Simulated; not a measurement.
# PtI4, a composed functional: a self-consistent calculation at fixed positions

Program: an electronic-structure code (development build), plane waves with its own PAW datasets. The cell is a known structure type with other elements put in, at an estimated volume, with no exact symmetry. It was generated, and needn't be a real material.

## Input

Lengths are in Å, energies in eV and positions fractional. Keys for the starting density, mixing and convergence are left out.

```yaml
crystal:
  lattice:
    - [5.96517586, 0.04811707, 0.3340098]
    - [0.04811707, 6.00725033, 0.11713431]
    - [0.3340098, 0.11713431, 6.11771016]
  atoms:
    - { symbol: Pt, position: [0.002053, 0.004081, 0.995682] }
    - { symbol: I, position: [0.244943, 0.237863, 0.272423] }
    - { symbol: I, position: [0.761007, 0.719209, 0.253726] }
    - { symbol: I, position: [0.2668, 0.763901, 0.724771] }
    - { symbol: I, position: [0.765117, 0.239713, 0.755725] }
kpoints:
  mp_grid: { grid: [3, 3, 3], shift: [0.0, 0.0, 0.0] }
magnetization:
  spin_polarized: false
scf:
  occupations: { method: fermi_dirac }
  lower_state_search: "off"
hamiltonian:
  pseudopotentials: { kind: paw }
  xc:
    exchange: { pbe: { weight: 1.0, kappa: 0.923, mu: 0.1634 } }
    correlation: { pbe: { weight: 1.0, beta: 0.0727 } }
basis:
  ecutwfc: 420
```

## Result

- Free energy: -42268.9830 eV per cell, -8453.7966 eV per atom (its zero depends on the PAW datasets)
- Energy extrapolated to zero smearing: -42268.8507 eV per cell
- Valence electrons: 86
- k-points at the start of the run: 14
- Spin: not polarised

Electrons near each atom are the smooth valence density's integral over a sphere (radii in Å: Pt 1.40, I 1.40). The spheres may overlap, only waves up to 11 Å⁻¹ are summed, and the values aren't ionic charges.

| Atom | Electrons |
|---|---|
| Pt 1 | 16.85 |
| I 2 | 14.95 |
| I 3 | 14.99 |
| I 4 | 14.99 |
| I 5 | 15.02 |

Long-wave Fourier components of the smooth valence density, as its integral over the cell times exp(-iG·r), in electrons:

| h k l | d, Å | Re | Im |
|---|---|---|---|
| 0 0 1 | 6.086 | 11.5 | 0.35 |
| 0 1 0 | 6.003 | 16.2 | -0.64 |
| 1 0 0 | 5.938 | 16.9 | -0.24 |
| 1 0 1 | 4.505 | 14.1 | 2.85 |
| 0 1 1 | 4.356 | 13.6 | 2.50 |
| 1 1 0 | 4.249 | 13.4 | -6.29 |
| 0 1 -1 | 4.196 | 13.2 | -5.09 |
| 1 -1 0 | 4.195 | 13.2 | -1.40 |
| 1 0 -1 | 4.034 | 13.4 | 4.66 |
| 1 1 1 | 3.670 | 13.0 | 46.5 |
| 1 -1 1 | 3.540 | 6.37 | -44.2 |
| 1 -1 -1 | 3.374 | 16.8 | 43.4 |
| 1 1 -1 | 3.324 | 12.4 | -43.4 |
| 0 0 2 | 3.043 | -28.8 | 1.50 |

This state isn't known to be the ground state.
